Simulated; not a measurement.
# CeIr2Si2, a composed functional: a self-consistent calculation at fixed positions

Program: an electronic-structure code (development build), plane waves with its own PAW datasets. The cell is strained, with displaced atoms. It was generated, and needn't be a real material.

## Input

Lengths are in Å, energies in eV and positions fractional. Keys for the starting density, mixing and convergence are left out.

```yaml
crystal:
  lattice:
    - [-0.068936, 3.981966, 0.009025]
    - [3.897958, -0.068936, 0.019367]
    - [1.890423, 1.945289, -4.979699]
  atoms:
    - { symbol: Ce, position: [0.060012, 0.06444, 0.947009] }
    - { symbol: Ir, position: [0.775467, 0.27881, 0.473846] }
    - { symbol: Ir, position: [0.28248, 0.834237, 0.438859] }
    - { symbol: Si, position: [0.386233, 0.358531, 0.257557] }
    - { symbol: Si, position: [0.64239, 0.622357, 0.695032] }
kpoints:
  mp_grid: { grid: [5, 5, 4], shift: [0.0, 0.5, 0.5] }
magnetization:
  spin_polarized: false
scf:
  occupations: { method: fermi_dirac }
  lower_state_search: "off"
hamiltonian:
  pseudopotentials: { kind: paw }
  xc: { exchange: { pbe: 0.66, rpbe: 0.34 }, correlation: pbe }
basis:
  ecutwfc: 420
```

## Result

- Free energy: -31733.6318 eV per cell, -6346.7264 eV per atom (its zero depends on the PAW datasets)
- Energy extrapolated to zero smearing: -31733.5518 eV per cell
- Valence electrons: 54
- k-points at the start of the run: 50
- Spin: not polarised

Electrons near each atom are the smooth valence density's integral over a sphere (radii in Å: Ce 1.40, Ir 1.40, Si 1.40). The spheres may overlap, only waves up to 11 Å⁻¹ are summed, and the values aren't ionic charges.

| Atom | Electrons |
|---|---|
| Ce 1 | 9.48 |
| Ir 2 | 16.79 |
| Ir 3 | 16.83 |
| Si 4 | 5.42 |
| Si 5 | 4.61 |

Long-wave Fourier components of the smooth valence density, as its integral over the cell times exp(-iG·r), in electrons:

| h k l | d, Å | Re | Im |
|---|---|---|---|
| 0 0 1 | 4.994 | -19.7 | -4.90 |
| 1 0 0 | 3.703 | 2.80 | -2.03 |
| 1 0 1 | 3.691 | 2.11 | -0.61 |
| 0 1 0 | 3.642 | 7.14 | -4.04 |
| 0 1 1 | 3.618 | 2.57 | -0.78 |
| 1 -1 0 | 2.834 | -12.5 | -3.50 |
| 1 1 1 | 2.737 | -12.5 | 3.39 |
| 1 0 -1 | 2.560 | 5.58 | -3.39 |
| 1 0 2 | 2.548 | 7.37 | 2.33 |
| 0 1 -1 | 2.543 | -0.29 | 0.54 |
| 0 1 2 | 2.519 | 3.31 | 1.09 |
| 0 0 2 | 2.497 | 14.7 | 9.77 |
| 1 -1 1 | 2.469 | 16.3 | 7.80 |
| 1 -1 -1 | 2.461 | 18.4 | -2.34 |

This state isn't known to be the ground state.
